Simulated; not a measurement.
# Co2As2Mn2, r2SCAN: a self-consistent calculation at fixed positions

Program: an electronic-structure code (development build), plane waves with its own PAW datasets. The cell is a known structure type with other elements put in, at an estimated volume. It was generated, and needn't be a real material.

## Input

Lengths are in Å, energies in eV and positions fractional. Keys for the starting density, mixing and convergence are left out.

```yaml
crystal:
  lattice:
    - [3.756252, 0.0, 0.0]
    - [0.0, 3.756252, 0.0]
    - [0.0, 0.0, 6.016086]
  atoms:
    - { symbol: Co, position: [0.0, 0.0, 0.0] }
    - { symbol: Co, position: [0.5, 0.5, 0.0] }
    - { symbol: As, position: [0.0, 0.5, 0.746] }
    - { symbol: As, position: [0.5, 0.0, 0.254] }
    - { symbol: Mn, position: [0.0, 0.5, 0.3293] }
    - { symbol: Mn, position: [0.5, 0.0, 0.6707] }
kpoints:
  mp_grid: { grid: [5, 5, 3], shift: [0.5, 0.5, 0.5] }
magnetization:
  spin_polarized: false
scf:
  occupations: { method: fermi_dirac }
  lower_state_search: "off"
hamiltonian:
  pseudopotentials: { kind: paw }
  xc: r2scan
basis:
  ecutwfc: 500
```

## Result

- Free energy: -27797.7731 eV per cell, -4632.9622 eV per atom (its zero depends on the PAW datasets)
- Energy extrapolated to zero smearing: -27797.5905 eV per cell
- Valence electrons: 94
- k-points at the start of the run: 12
- Spin: not polarised

Electrons near each atom are the smooth valence density's integral over a sphere (radii in Å: Co 1.39, As 1.40, Mn 1.40). The spheres may overlap, only waves up to 11 Å⁻¹ are summed, and the values aren't ionic charges.

| Atom | Electrons |
|---|---|
| Co 1 | 17.01 |
| Co 2 | 17.01 |
| As 3 | 14.39 |
| As 4 | 14.39 |
| Mn 5 | 14.30 |
| Mn 6 | 14.30 |

Long-wave Fourier components of the smooth valence density, as the integral over the cell of the density times exp(-iG·r), in electrons:

| h k l | d, Å | Re | Im |
|---|---|---|---|
| 0 0 1 | 6.016 | 17.7 | 0.00 |
| 0 1 1 | 3.186 | 0.00 | -1.89 |
| 0 1 -1 | 3.186 | 0.00 | 1.89 |
| 1 0 1 | 3.186 | 0.00 | 1.89 |
| 1 0 -1 | 3.186 | 0.00 | -1.89 |
| 0 0 2 | 3.008 | -6.08 | 0.00 |
| 1 1 0 | 2.656 | -14.0 | 0.00 |
| 1 -1 0 | 2.656 | -14.0 | 0.00 |
| 1 1 1 | 2.430 | 31.2 | 0.00 |
| 1 1 -1 | 2.430 | 31.2 | 0.00 |
| 1 -1 1 | 2.430 | 31.2 | 0.00 |
| 1 -1 -1 | 2.430 | 31.2 | 0.00 |
| 0 1 2 | 2.348 | 0.00 | -13.7 |
| 0 1 -2 | 2.348 | 0.00 | 13.7 |

This state isn't known to be the ground state. Spin polarisation was switched off, and a magnetic state may lie much lower.
